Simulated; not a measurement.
# NiAl, a composed functional: a self-consistent calculation at fixed positions

Program: an electronic-structure code (development build), plane waves with its own PAW datasets. The cell is a known structure type with other elements put in, at an estimated volume. It was generated, and needn't be a real material.

## Input

Lengths are in Å, energies in eV and positions fractional. Keys for the starting density, mixing and convergence are left out.

```yaml
crystal:
  lattice:
    - [2.905602, 0.0, 0.0]
    - [0.0, 2.905602, 0.0]
    - [0.0, 0.0, 2.905602]
  atoms:
    - { symbol: Ni, position: [0.5, 0.5, 0.5] }
    - { symbol: Al, position: [0.0, 0.0, 0.0] }
kpoints:
  mp_grid: { grid: [4, 4, 4], shift: [0, 0, 0] }
magnetization:
  spin_polarized: false
scf:
  occupations: { method: fermi_dirac }
hamiltonian:
  pseudopotentials: { kind: paw }
  xc:
    exchange: pbe
    correlation: pbe
    exx: { coeff: 0.102, omega: 0.339 }
basis:
  ecutwfc: 420
```

## Result

The hybrid ran on the mesh above. Its free energy and density were then corrected to a 6×6×6 mesh, by adding the change that a PBE run showed between the two meshes.

- Free energy: -6377.8514 eV per cell, -3188.9257 eV per atom (its zero depends on the PAW datasets)
- Valence electrons: 21
- k-points at the start of the run: 10
- Spin: not polarised

Electrons near each atom are the smooth valence density's integral over a sphere (radii in Å: Ni 1.38, Al 1.40). The spheres may overlap, only waves up to 11 Å⁻¹ are summed, and the values aren't ionic charges.

| Atom | Electrons |
|---|---|
| Ni 1 | 17.84 |
| Al 2 | 2.42 |

Long-wave Fourier components of the smooth valence density, as its integral over the cell times exp(-iG·r), in electrons:

| h k l | d, Å | Re | Im |
|---|---|---|---|
| 0 0 1 | 2.906 | -13.0 | 0.00 |
| 0 1 0 | 2.906 | -13.0 | 0.00 |
| 1 0 0 | 2.906 | -13.0 | 0.00 |
| 0 1 1 | 2.055 | 10.6 | 0.00 |
| 0 1 -1 | 2.055 | 10.6 | 0.00 |
| 1 0 1 | 2.055 | 10.6 | 0.00 |
| 1 0 -1 | 2.055 | 10.6 | 0.00 |
| 1 1 0 | 2.055 | 10.6 | 0.00 |
| 1 -1 0 | 2.055 | 10.6 | 0.00 |
| 1 1 1 | 1.678 | -9.05 | 0.00 |
| 1 1 -1 | 1.678 | -9.05 | 0.00 |
| 1 -1 1 | 1.678 | -9.05 | 0.00 |
| 1 -1 -1 | 1.678 | -9.05 | 0.00 |
| 0 0 2 | 1.453 | 7.43 | 0.00 |

This state isn't known to be the ground state.
